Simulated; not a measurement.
# Mn2Sb2S4Br2, a composed functional +U: a self-consistent calculation at fixed positions

Program: an electronic-structure code (development build), plane waves with its own PAW datasets. The cell is a slab in vacuum. It was generated, and needn't be a real material.

## Input

Lengths are in Å, energies in eV and positions fractional. Keys for the starting density, mixing and convergence are left out.

```yaml
crystal:
  lattice:
    - [9.707815, 0.0, 0.0]
    - [0.141668, -6.717662, 0.0]
    - [0.0, 0.0, 19.96923561]
  atoms:
    - { symbol: Mn, position: [0.49983, 0.841275, 0.55866588] }
    - { symbol: Sb, position: [0.81489, 0.561999, 0.42565475] }
    - { symbol: Sb, position: [0.194076, 0.325398, 0.50551022] }
    - { symbol: S, position: [0.759686, 0.727022, 0.54742631] }
    - { symbol: S, position: [0.23195, 0.984712, 0.57434525] }
    - { symbol: Br, position: [0.42116, 0.698621, 0.44261501] }
    - { symbol: Br, position: [0.570802, 0.184239, 0.49672098] }
    - { symbol: S, position: [0.045599, 0.696534, 0.44115792] }
    - { symbol: S, position: [0.954351, 0.206563, 0.49864268] }
    - { symbol: Mn, position: [0.999293, 0.848297, 0.56151756] }
kpoints:
  mp_grid: { grid: [2, 3, 1], shift: [0.5, 0.5, 0.0] }
magnetization:
  spin_polarized: false
scf:
  occupations: { method: fermi_dirac, width: 0.0139 }
  lower_state_search: "off"
hamiltonian:
  pseudopotentials: { kind: paw }
  xc:
    exchange: { pbe: { weight: 1.0, kappa: 1.132, mu: 0.1551 } }
    correlation: pbesol
  hubbard:
    projectors: all-electron-ortho-atomic
    sites: [{ species: Mn, l: d, u: 5.05, j: 0.62 }]
efield:
  axis: 3
  dipole_correction: true
  amplitude: -0.264
basis:
  ecutwfc: 420
```

## Result

- Free energy: -29715.7221 eV per cell, -2971.5722 eV per atom (its zero depends on the PAW datasets)
- Energy extrapolated to zero smearing: -29715.7220 eV per cell
- Valence electrons: 98
- k-points at the start of the run: 3
- Spin: not polarised

Electrons near each atom are the smooth valence density's integral over a sphere (radii in Å: Mn 1.40, Sb 1.40, S 1.32, Br 1.40). The spheres may overlap, only waves up to 11 Å⁻¹ are summed, and the values aren't ionic charges.

| Atom | Electrons |
|---|---|
| Mn 1 | 13.79 |
| Sb 2 | 12.79 |
| Sb 3 | 12.78 |
| S 4 | 5.10 |
| S 5 | 5.15 |
| Br 6 | 5.98 |
| Br 7 | 5.98 |
| S 8 | 5.16 |
| S 9 | 5.11 |
| Mn 10 | 13.94 |

Eigenvalues of the Hubbard occupation matrices (for one spin):

- Mn 1 3d: 0.08 0.11 0.66 0.99 0.99
- Mn 10 3d: 0.06 0.14 0.69 0.98 0.99

Long-wave Fourier components of the smooth valence density, as its integral over the cell times exp(-iG·r), in electrons:

| h k l | d, Å | Re | Im |
|---|---|---|---|
| 0 0 1 | 19.969 | -91.1 | 4.50 |
| 0 0 2 | 9.985 | 72.4 | -8.60 |
| 1 0 0 | 9.706 | 10.3 | -0.60 |
| 1 0 1 | 8.729 | -4.13 | -0.21 |
| 1 0 -1 | 8.729 | -14.7 | 2.66 |
| 1 0 2 | 6.960 | -1.78 | -0.47 |
| 1 0 -2 | 6.960 | 16.0 | -5.42 |
| 0 1 0 | 6.718 | 2.07 | 21.5 |
| 0 0 3 | 6.656 | -47.1 | 12.0 |
| 0 1 1 | 6.367 | -5.63 | -4.35 |
| 0 1 -1 | 6.367 | 1.69 | -32.1 |
| 1 1 0 | 5.579 | -17.7 | -10.0 |
| 0 1 2 | 5.574 | 8.64 | -14.8 |
| 0 1 -2 | 5.574 | -5.32 | 33.9 |

A later search on this cell and these settings reached a state 11 meV per atom lower, so the state above isn't the ground state.
